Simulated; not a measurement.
# W2Mg2, PBE: a self-consistent calculation at fixed positions

Program: an electronic-structure code (development build), plane waves with its own PAW datasets. The cell is strained, with displaced atoms. It was generated, and needn't be a real material.

## Input

Lengths are in Å, energies in eV and positions fractional. Keys for the starting density, mixing and convergence are left out.

```yaml
crystal:
  lattice:
    - [4.667862, -0.00571, -0.009363]
    - [-0.006905, 5.673527, 0.001918]
    - [0.018423, 0.001633, 4.926476]
  atoms:
    - { symbol: W, position: [0.016933, 0.126264, 0.275784] }
    - { symbol: W, position: [0.945446, 0.86821, 0.73852] }
    - { symbol: Mg, position: [0.44149, 0.715404, 0.210855] }
    - { symbol: Mg, position: [0.498984, 0.314857, 0.761077] }
kpoints:
  mp_grid: { grid: [4, 3, 4], shift: [0.0, 0.5, 0.5] }
magnetization:
  spin_polarized: false
scf:
  occupations: { method: gaussian, width: 0.1035 }
  lower_state_search: "off"
hamiltonian:
  pseudopotentials: { kind: paw }
  xc: pbe
basis:
  ecutwfc: 420
```

## Result

- Free energy: -24608.8761 eV per cell, -6152.2190 eV per atom (its zero depends on the PAW datasets)
- Energy extrapolated to zero smearing: -24608.8634 eV per cell
- Valence electrons: 48
- k-points at the start of the run: 24
- Spin: not polarised

Electrons near each atom are the smooth valence density's integral over a sphere (radii in Å: W 1.40, Mg 1.40). The spheres may overlap, only waves up to 11 Å⁻¹ are summed, and the values aren't ionic charges.

| Atom | Electrons |
|---|---|
| W 1 | 11.91 |
| W 2 | 11.90 |
| Mg 3 | 8.66 |
| Mg 4 | 8.63 |

Long-wave Fourier components of the smooth valence density, as its integral over the cell times exp(-iG·r), in electrons:

| h k l | d, Å | Re | Im |
|---|---|---|---|
| 0 1 0 | 5.673 | 10.6 | 0.79 |
| 0 0 1 | 4.926 | 0.10 | 0.34 |
| 1 0 0 | 4.668 | 4.22 | -0.64 |
| 0 1 1 | 3.721 | -0.42 | 0.30 |
| 0 1 -1 | 3.719 | -3.78 | 3.50 |
| 1 -1 0 | 3.609 | 16.3 | 1.99 |
| 1 1 0 | 3.600 | 16.1 | 1.87 |
| 1 0 1 | 3.391 | -10.2 | -1.74 |
| 1 0 -1 | 3.385 | 2.01 | 0.31 |
| 1 -1 1 | 2.913 | 19.0 | 5.37 |
| 1 -1 -1 | 2.910 | -21.8 | -3.85 |
| 1 1 1 | 2.909 | -23.4 | -3.12 |
| 1 1 -1 | 2.904 | 23.7 | 1.99 |
| 0 2 0 | 2.837 | -11.3 | 2.09 |

This state isn't known to be the ground state.
